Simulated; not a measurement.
# Ni2Si2Yb, PBE +U: a self-consistent calculation at fixed positions

Program: an electronic-structure code (development build), plane waves with its own PAW datasets. The cell is strained, with displaced atoms. It was generated, and needn't be a real material.

## Input

Lengths are in Å, energies in eV and positions fractional. Keys for the starting density, mixing and convergence are left out.

```yaml
crystal:
  lattice:
    - [0.001541, 3.93157, -0.002487]
    - [3.936422, 0.001541, -0.000715]
    - [1.969854, 1.969589, -4.807699]
  atoms:
    - { symbol: Ni, position: [0.732286, 0.187949, 0.51837], spin: 2.0 }
    - { symbol: Ni, position: [0.171055, 0.718592, 0.57034], spin: -2.0 }
    - { symbol: Si, position: [0.431553, 0.322487, 0.272812] }
    - { symbol: Si, position: [0.573405, 0.599393, 0.78936] }
    - { symbol: Yb, position: [0.009961, 0.052123, 0.98841], spin: 1.0 }
kpoints:
  mp_grid: { grid: [5, 5, 4], shift: [0.0, 0.5, 0.0] }
magnetization:
  spin_polarized: true
scf:
  occupations: { method: cold, width: 0.0113 }
hamiltonian:
  pseudopotentials: { kind: paw }
  xc: pbe
  hubbard:
    projectors: all-electron-ortho-atomic
    sites:
      - { species: Ni, l: d, u_eff: 2.16 }
      - { species: Yb, l: f, u_eff: 4.74 }
basis:
  ecutwfc: 420
```

## Result

- Free energy: -26745.6642 eV per cell, -5349.1328 eV per atom (its zero depends on the PAW datasets)
- Energy extrapolated to zero smearing: -26745.6642 eV per cell
- Valence electrons: 68
- k-points at the start of the run: 51
- Spin: collinear, with every site's spin moment under 0.01 μB

Electrons near each atom are the smooth valence density's integral over a sphere (radii in Å: Ni 1.38, Si 1.40, Yb 1.40). The spheres may overlap, only waves up to 11 Å⁻¹ are summed, and the values aren't ionic charges.

| Atom | Electrons |
|---|---|
| Ni 1 | 18.13 |
| Ni 2 | 18.07 |
| Si 3 | 3.85 |
| Si 4 | 3.94 |
| Yb 5 | 22.27 |

Long-wave Fourier components of the smooth valence density, as its integral over the cell times exp(-iG·r), in electrons:

| h k l | d, Å | Re | Im |
|---|---|---|---|
| 0 0 1 | 4.806 | -9.92 | 10.2 |
| 0 1 1 | 3.643 | 7.32 | -4.91 |
| 0 1 0 | 3.642 | 17.9 | -5.62 |
| 1 0 1 | 3.641 | 15.9 | 0.49 |
| 1 0 0 | 3.637 | 20.6 | 0.62 |
| 1 1 1 | 2.783 | -8.30 | -13.1 |
| 1 -1 0 | 2.781 | -8.55 | 3.42 |
| 0 1 2 | 2.485 | 24.6 | -5.39 |
| 1 0 2 | 2.485 | 12.0 | 1.66 |
| 0 1 -1 | 2.485 | 15.4 | -4.45 |
| 1 0 -1 | 2.482 | 7.58 | -6.64 |
| 1 1 2 | 2.409 | 37.1 | -2.41 |
| 1 -1 1 | 2.408 | 36.1 | -1.46 |
| 1 1 0 | 2.407 | 33.1 | 8.21 |

This state isn't known to be the ground state.
